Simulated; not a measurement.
# C4N8Hg4, a composed functional: a self-consistent calculation at fixed positions

Program: an electronic-structure code (development build), plane waves with its own PAW datasets. The cell is disordered. It was generated, and needn't be a real material.

## Input

Lengths are in Å, energies in eV and positions fractional. Keys for the starting density, mixing and convergence are left out.

```yaml
crystal:
  lattice:
    - [7.480426, 0.422536, -1.160313]
    - [-1.57515, 5.633741, 0.047024]
    - [0.826353, 0.371235, 6.153427]
  atoms:
    - { symbol: C, position: [0.965734, 0.587219, 0.966823] }
    - { symbol: C, position: [0.802462, 0.854187, 0.220694] }
    - { symbol: C, position: [0.828708, 0.148732, 0.952656] }
    - { symbol: C, position: [0.986364, 0.36049, 0.665929] }
    - { symbol: "N", position: [0.565297, 0.538189, 0.13144] }
    - { symbol: "N", position: [0.49628, 0.33897, 0.765621] }
    - { symbol: "N", position: [0.97508, 0.611923, 0.376812] }
    - { symbol: "N", position: [0.220267, 0.483251, 0.263688] }
    - { symbol: "N", position: [0.457136, 0.772242, 0.362618] }
    - { symbol: "N", position: [0.245314, 0.253429, 0.558927] }
    - { symbol: "N", position: [0.525211, 0.079313, 0.030228] }
    - { symbol: "N", position: [0.072956, 0.969184, 0.765939] }
    - { symbol: Hg, position: [0.324017, 0.697217, 0.83157] }
    - { symbol: Hg, position: [0.730145, 0.747166, 0.654568] }
    - { symbol: Hg, position: [0.181109, 0.007893, 0.188104] }
    - { symbol: Hg, position: [0.67465, 0.225748, 0.417759] }
kpoints:
  mp_grid: { grid: [3, 3, 3], shift: [0.0, 0.5, 0.0] }
magnetization:
  spin_polarized: false
scf:
  occupations: { method: cold, width: 0.0402 }
  lower_state_search: "off"
hamiltonian:
  pseudopotentials: { kind: paw }
  xc:
    exchange: { pbe: { weight: 1.0, kappa: 1.205, mu: 0.2369 } }
    correlation: lda
basis:
  ecutwfc: 420
```

## Result

- Free energy: -59910.1846 eV per cell, -3744.3865 eV per atom (its zero depends on the PAW datasets)
- Energy extrapolated to zero smearing: -59910.1854 eV per cell
- Valence electrons: 136
- k-points at the start of the run: 14
- Spin: not polarised

Electrons near each atom are the smooth valence density's integral over a sphere (radii in Å: C 1.06, N 1.02, Hg 1.40). The spheres may overlap, only waves up to 11 Å⁻¹ are summed, and the values aren't ionic charges.

| Atom | Electrons |
|---|---|
| C 1 | 2.97 |
| C 2 | 2.99 |
| C 3 | 2.97 |
| C 4 | 2.98 |
| N 5 | 4.16 |
| N 6 | 4.20 |
| N 7 | 4.23 |
| N 8 | 4.15 |
| N 9 | 4.20 |
| N 10 | 4.17 |
| N 11 | 4.21 |
| N 12 | 4.21 |
| Hg 13 | 18.32 |
| Hg 14 | 18.36 |
| Hg 15 | 18.31 |
| Hg 16 | 18.34 |

Long-wave Fourier components of the smooth valence density, as the integral over the cell of the density times exp(-iG·r), in electrons:

| h k l | d, Å | Re | Im |
|---|---|---|---|
| 1 0 0 | 7.407 | -9.44 | -0.25 |
| 0 0 1 | 6.217 | -6.76 | 1.56 |
| 0 1 0 | 5.713 | 7.26 | 13.2 |
| 1 -1 0 | 5.077 | -0.64 | -5.59 |
| 1 0 -1 | 4.788 | 7.39 | -19.3 |
| 1 0 1 | 4.736 | -2.80 | -29.8 |
| 0 1 1 | 4.264 | -15.1 | -3.71 |
| 0 1 -1 | 4.152 | 25.4 | 23.4 |
| 1 1 0 | 4.120 | 13.0 | -3.76 |
| 1 -1 -1 | 3.994 | 15.8 | -6.45 |
| 1 -1 1 | 3.873 | -18.3 | 6.63 |
| 2 0 0 | 3.703 | -27.1 | -14.6 |
| 2 -1 0 | 3.462 | 9.87 | -7.02 |
| 1 1 1 | 3.455 | 9.64 | -11.6 |

This state isn't known to be the ground state.
